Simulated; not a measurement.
# In6P4, a composed functional: a self-consistent calculation at fixed positions

Program: an electronic-structure code (development build), plane waves with its own PAW datasets. The cell is a known structure type with other elements put in, at an estimated volume. It was generated, and needn't be a real material.

## Input

Lengths are in Å, energies in eV and positions fractional. Keys for the starting density, mixing and convergence are left out.

```yaml
crystal:
  lattice:
    - [6.503234, 0.0, 0.0]
    - [0.0, 6.503234, 0.0]
    - [0.0, 0.0, 6.503234]
  atoms:
    - { symbol: In, position: [0.0, 0.5, 0.5] }
    - { symbol: In, position: [0.0, 0.5, 0.0] }
    - { symbol: In, position: [0.5, 0.0, 0.5] }
    - { symbol: In, position: [0.0, 0.0, 0.5] }
    - { symbol: In, position: [0.5, 0.0, 0.0] }
    - { symbol: In, position: [0.5, 0.5, 0.0] }
    - { symbol: P, position: [0.25, 0.25, 0.25] }
    - { symbol: P, position: [0.25, 0.75, 0.75] }
    - { symbol: P, position: [0.75, 0.75, 0.25] }
    - { symbol: P, position: [0.75, 0.25, 0.75] }
kpoints:
  mp_grid: { grid: [2, 2, 2], shift: [0, 0, 0] }
magnetization:
  spin_polarized: false
scf:
  occupations: { method: fermi_dirac }
hamiltonian:
  pseudopotentials: { kind: paw }
  xc:
    exchange: pbe
    correlation: pbe
    exx: { coeff: 0.456, omega: 0.31 }
basis:
  ecutwfc: 420
```

## Result

The hybrid ran on the mesh above. Its free energy and density were then corrected to a 3×3×3 mesh, by adding the change that a PBE run showed between the two meshes.

- Free energy: -36653.3977 eV per cell, -3665.3398 eV per atom (its zero depends on the PAW datasets)
- Valence electrons: 98
- k-points at the start of the run: 4
- Spin: not polarised

Electrons near each atom are the smooth valence density's integral over a sphere (radii in Å: In 1.40, P 1.39). The spheres may overlap, only waves up to 11 Å⁻¹ are summed, and the values aren't ionic charges.

| Atom | Electrons |
|---|---|
| In 1 | 11.36 |
| In 2 | 11.36 |
| In 3 | 11.36 |
| In 4 | 11.36 |
| In 5 | 11.36 |
| In 6 | 11.36 |
| P 7 | 4.33 |
| P 8 | 4.33 |
| P 9 | 4.33 |
| P 10 | 4.33 |

Long-wave Fourier components of the smooth valence density, as its integral over the cell times exp(-iG·r), in electrons:

| h k l | d, Å | Re | Im |
|---|---|---|---|
| 0 1 1 | 4.598 | -19.7 | 0.00 |
| 0 1 -1 | 4.598 | -19.7 | 0.00 |
| 1 0 1 | 4.598 | -19.7 | 0.00 |
| 1 0 -1 | 4.598 | -19.7 | 0.00 |
| 1 1 0 | 4.598 | -19.7 | 0.00 |
| 1 -1 0 | 4.598 | -19.7 | 0.00 |
| 1 1 1 | 3.755 | 0.00 | 10.6 |
| 1 1 -1 | 3.755 | 0.00 | -10.6 |
| 1 -1 1 | 3.755 | 0.00 | -10.6 |
| 1 -1 -1 | 3.755 | 0.00 | 10.6 |
| 0 0 2 | 3.252 | 40.1 | 0.00 |
| 0 2 0 | 3.252 | 40.1 | 0.00 |
| 2 0 0 | 3.252 | 40.1 | 0.00 |
| 1 1 2 | 2.655 | -13.4 | 0.00 |

This state isn't known to be the ground state.
